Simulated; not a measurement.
# Pd2F2, PBE +U: a self-consistent calculation at fixed positions

Program: an electronic-structure code (development build), plane waves with its own PAW datasets. The cell is a known structure type with other elements put in, at an estimated volume. It was generated, and needn't be a real material.

## Input

Lengths are in Å, energies in eV and positions fractional. Keys for the starting density, mixing and convergence are left out.

```yaml
crystal:
  lattice:
    - [2.48843725, 1.84034094, 0.0]
    - [2.48843725, -1.84034094, 0.0]
    - [0.83417514, 0.0, -5.48980623]
  symmetry: { detect: false, time_reversal: true }
  atoms:
    - { symbol: Pd, position: [0.5, 0.0, 0.0], spin: 1.0 }
    - { symbol: Pd, position: [0.0, 0.5, 0.5], spin: 1.0 }
    - { symbol: F, position: [0.417, 0.583, 0.75] }
    - { symbol: F, position: [0.583, 0.417, 0.25] }
kpoints:
  mp_grid: { grid: [6, 6, 4], shift: [0.0, 0.0, 0.0] }
magnetization:
  spin_polarized: true
scf:
  occupations: { method: cold, width: 0.1471 }
  lower_state_search: standard
hamiltonian:
  pseudopotentials: { kind: paw }
  xc: pbe
  hubbard:
    projectors: all-electron-ortho-atomic
    sites: [{ species: Pd, l: d, u_eff: 1.01 }]
    double_counting: amf
basis:
  ecutwfc: 420
```

## Result

- Free energy: -15558.0438 eV per cell, -3889.5110 eV per atom (its zero depends on the PAW datasets)
- Energy extrapolated to zero smearing: -15558.0451 eV per cell
- Valence electrons: 50
- k-points at the start of the run: 76
- Spin: collinear
- Total spin moment of the cell: about 0.0 μB

Electrons near each atom are the smooth valence density's integral over a sphere (radii in Å: Pd 1.40, F 0.96). The spheres may overlap, only waves up to 11 Å⁻¹ are summed, and the values aren't ionic charges. The spin moments are the program's own, from other spheres that don't overlap.

| Atom | Electrons | Spin moment, μB |
|---|---|---|
| Pd 1 | 17.29 | 0.65 |
| Pd 2 | 17.29 | -0.65 |
| F 3 | 6.76 | 0.00 |
| F 4 | 6.76 | 0.00 |

Long-wave Fourier components of the smooth valence density, as its integral over the cell times exp(-iG·r), in electrons:

| h k l | d, Å | Re | Im |
|---|---|---|---|
| 0 1 0 | 2.947 | -9.02 | 0.00 |
| 1 0 0 | 2.947 | -9.02 | 0.00 |
| 0 0 2 | 2.745 | 11.5 | 0.00 |
| 0 1 1 | 2.700 | 16.3 | 0.00 |
| 1 0 1 | 2.700 | -16.3 | 0.00 |
| 0 1 -1 | 2.505 | 24.6 | 0.00 |
| 1 0 -1 | 2.505 | -24.6 | 0.00 |
| 1 1 0 | 2.460 | -9.91 | 0.00 |
| 0 1 2 | 2.105 | 7.26 | 0.00 |
| 1 0 2 | 2.105 | 7.26 | 0.00 |
| 1 1 2 | 1.986 | -22.9 | 0.00 |
| 0 1 -2 | 1.924 | 6.79 | 0.00 |
| 1 0 -2 | 1.924 | 6.79 | 0.00 |
| 1 -1 0 | 1.840 | -9.33 | 0.00 |

This state isn't known to be the ground state.
